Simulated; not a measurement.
# O2Na5SNi, PBE +U: a self-consistent calculation at fixed positions

Program: an electronic-structure code (development build), plane waves with its own PAW datasets. The cell is disordered. It was generated, and needn't be a real material.

## Input

Lengths are in Å, energies in eV and positions fractional. Keys for the starting density, mixing and convergence are left out.

```yaml
crystal:
  lattice:
    - [6.574473, -0.260032, 0.522395]
    - [-0.645664, 4.752331, 1.034415]
    - [0.140239, -0.402758, 6.128346]
  atoms:
    - { symbol: O, position: [0.014204, 0.787974, 0.872262] }
    - { symbol: O, position: [0.279889, 0.575124, 0.472314] }
    - { symbol: Na, position: [0.36267, 0.085556, 0.6249] }
    - { symbol: Na, position: [0.95783, 0.474405, 0.28216] }
    - { symbol: Na, position: [0.666083, 0.917862, 0.254106] }
    - { symbol: Na, position: [0.876767, 0.307861, 0.800772] }
    - { symbol: S, position: [0.274658, 0.600843, 0.934055] }
    - { symbol: Na, position: [0.241012, 0.058827, 0.139269] }
    - { symbol: Ni, position: [0.648621, 0.758856, 0.819392], spin: 2.0 }
kpoints:
  mp_grid: { grid: [3, 4, 3], shift: [0.5, 0.0, 0.5] }
magnetization:
  spin_polarized: true
scf:
  occupations: { method: cold, width: 0.0512 }
  lower_state_search: "off"
hamiltonian:
  pseudopotentials: { kind: paw }
  xc: pbe
  hubbard:
    projectors: all-electron-ortho-atomic
    sites: [{ species: Ni, l: d, u: 6.78, j: 0.94 }]
basis:
  ecutwfc: 420
```

## Result

- Free energy: -15304.2237 eV per cell, -1700.4693 eV per atom (its zero depends on the PAW datasets)
- Energy extrapolated to zero smearing: -15304.2240 eV per cell
- Valence electrons: 81
- k-points at the start of the run: 19
- Spin: collinear
- Total spin moment of the cell: about 0.3 μB

Electrons near each atom are the smooth valence density's integral over a sphere (radii in Å: O 0.95, Na 1.40, S 1.32, Ni 1.38). The spheres may overlap, only waves up to 11 Å⁻¹ are summed, and the values aren't ionic charges. The spin moments are the program's own, from other spheres that don't overlap.

| Atom | Electrons | Spin moment, μB |
|---|---|---|
| O 1 | 5.42 | 0.00 |
| O 2 | 5.35 | -0.52 |
| Na 3 | 8.24 | 0.00 |
| Na 4 | 8.27 | 0.00 |
| Na 5 | 8.23 | -0.01 |
| Na 6 | 8.26 | 0.00 |
| S 7 | 5.18 | -0.07 |
| Na 8 | 8.27 | 0.00 |
| Ni 9 | 17.12 | 0.94 |

Eigenvalues of the Hubbard occupation matrices (spin up; spin down):

- Ni 9 3d: 0.97 0.98 0.98 0.99 0.99; 0.04 0.97 0.98 0.98 0.99

Long-wave Fourier components of the smooth valence density, as its integral over the cell times exp(-iG·r), in electrons:

| h k l | d, Å | Re | Im |
|---|---|---|---|
| 1 0 0 | 6.468 | -1.42 | 2.71 |
| 0 0 1 | 6.029 | 9.99 | 11.5 |
| 0 1 0 | 4.784 | 3.77 | 15.1 |
| 1 0 1 | 4.725 | -4.46 | 0.09 |
| 1 -1 0 | 4.204 | -3.03 | 9.11 |
| 1 0 -1 | 4.151 | 12.8 | 13.4 |
| 0 1 1 | 4.085 | -4.83 | 7.44 |
| 1 1 0 | 3.567 | -23.7 | -11.8 |
| 1 -1 -1 | 3.548 | 9.14 | -7.96 |
| 0 1 -1 | 3.482 | 11.1 | 8.92 |
| 1 1 1 | 3.367 | 7.53 | -3.79 |
| 1 -1 1 | 3.357 | 5.61 | 8.21 |
| 2 0 0 | 3.234 | -11.9 | -1.35 |
| 2 0 1 | 3.017 | -3.06 | -8.97 |

This state isn't known to be the ground state.
